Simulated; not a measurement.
# ZnPtC6N6, PBEsol: a self-consistent calculation at fixed positions

Program: an electronic-structure code (development build), plane waves with its own PAW datasets. The cell is strained, with displaced atoms. It was generated, and needn't be a real material.

## Input

Lengths are in Å, energies in eV and positions fractional. Keys for the starting density, mixing and convergence are left out.

```yaml
crystal:
  lattice:
    - [0.03349217, 5.24546291, 5.21971987]
    - [5.22256019, -0.06143121, 5.31464325]
    - [5.17929564, 5.29712174, -0.01816665]
  atoms:
    - { symbol: Zn, position: [0.49811037, 0.49665329, 0.50220132] }
    - { symbol: Pt, position: [0.99204515, 0.00170378, 0.00698585] }
    - { symbol: C, position: [0.19178236, 0.19812515, 0.79989558] }
    - { symbol: C, position: [0.81117151, 0.81450098, 0.18670267] }
    - { symbol: C, position: [0.80243968, 0.19796772, 0.19037922] }
    - { symbol: C, position: [0.18321228, 0.80443359, 0.82055371] }
    - { symbol: C, position: [0.19368219, 0.81155117, 0.1921706] }
    - { symbol: C, position: [0.8143872, 0.18979713, 0.80635847] }
    - { symbol: "N", position: [0.29390124, 0.29841011, 0.69389154] }
    - { symbol: "N", position: [0.69987292, 0.70119004, 0.30375939] }
    - { symbol: "N", position: [0.70196105, 0.30243967, 0.29539866] }
    - { symbol: "N", position: [0.29435879, 0.71068928, 0.70833624] }
    - { symbol: "N", position: [0.28570789, 0.7069532, 0.30596552] }
    - { symbol: "N", position: [0.70197112, 0.30793105, 0.70185699] }
kpoints:
  mp_grid: { grid: [3, 3, 3], shift: [0.5, 0.0, 0.0] }
magnetization:
  spin_polarized: false
scf:
  occupations: { method: fermi_dirac }
  lower_state_search: "off"
hamiltonian:
  pseudopotentials: { kind: paw }
  xc: pbesol
basis:
  ecutwfc: 420
```

## Result

- Free energy: -19408.8576 eV per cell, -1386.3470 eV per atom (its zero depends on the PAW datasets)
- Energy extrapolated to zero smearing: -19408.8576 eV per cell
- Valence electrons: 84
- k-points at the start of the run: 14
- Spin: not polarised

Electrons near each atom are the smooth valence density's integral over a sphere (radii in Å: Zn 1.40, Pt 1.40, C 1.06, N 1.02). The spheres may overlap, only waves up to 11 Å⁻¹ are summed, and the values aren't ionic charges.

| Atom | Electrons |
|---|---|
| Zn 1 | 11.44 |
| Pt 2 | 17.87 |
| C 3 | 5.00 |
| C 4 | 4.63 |
| C 5 | 5.02 |
| C 6 | 5.07 |
| C 7 | 4.91 |
| C 8 | 4.69 |
| N 9 | 5.55 |
| N 10 | 5.23 |
| N 11 | 5.52 |
| N 12 | 5.54 |
| N 13 | 5.47 |
| N 14 | 5.32 |

Long-wave Fourier components of the smooth valence density, as its integral over the cell times exp(-iG·r), in electrons:

| h k l | d, Å | Re | Im |
|---|---|---|---|
| 0 1 0 | 6.142 | 3.92 | -0.26 |
| 0 0 1 | 6.074 | 3.81 | -0.45 |
| 1 1 1 | 6.049 | 5.03 | -0.23 |
| 1 0 0 | 5.997 | 4.67 | 0.48 |
| 1 0 1 | 5.301 | 43.9 | 0.58 |
| 1 1 0 | 5.275 | 43.8 | 0.71 |
| 0 1 1 | 5.184 | 43.4 | -0.69 |
| 0 1 -1 | 3.780 | 14.8 | 1.20 |
| 1 2 1 | 3.725 | 13.8 | -0.04 |
| 1 -1 0 | 3.709 | 14.0 | -0.05 |
| 1 1 2 | 3.703 | 14.0 | 0.83 |
| 2 1 1 | 3.700 | 13.8 | 0.79 |
| 1 0 -1 | 3.671 | 14.2 | 1.43 |
| 1 -1 1 | 3.213 | 2.44 | 0.86 |

This state isn't known to be the ground state.
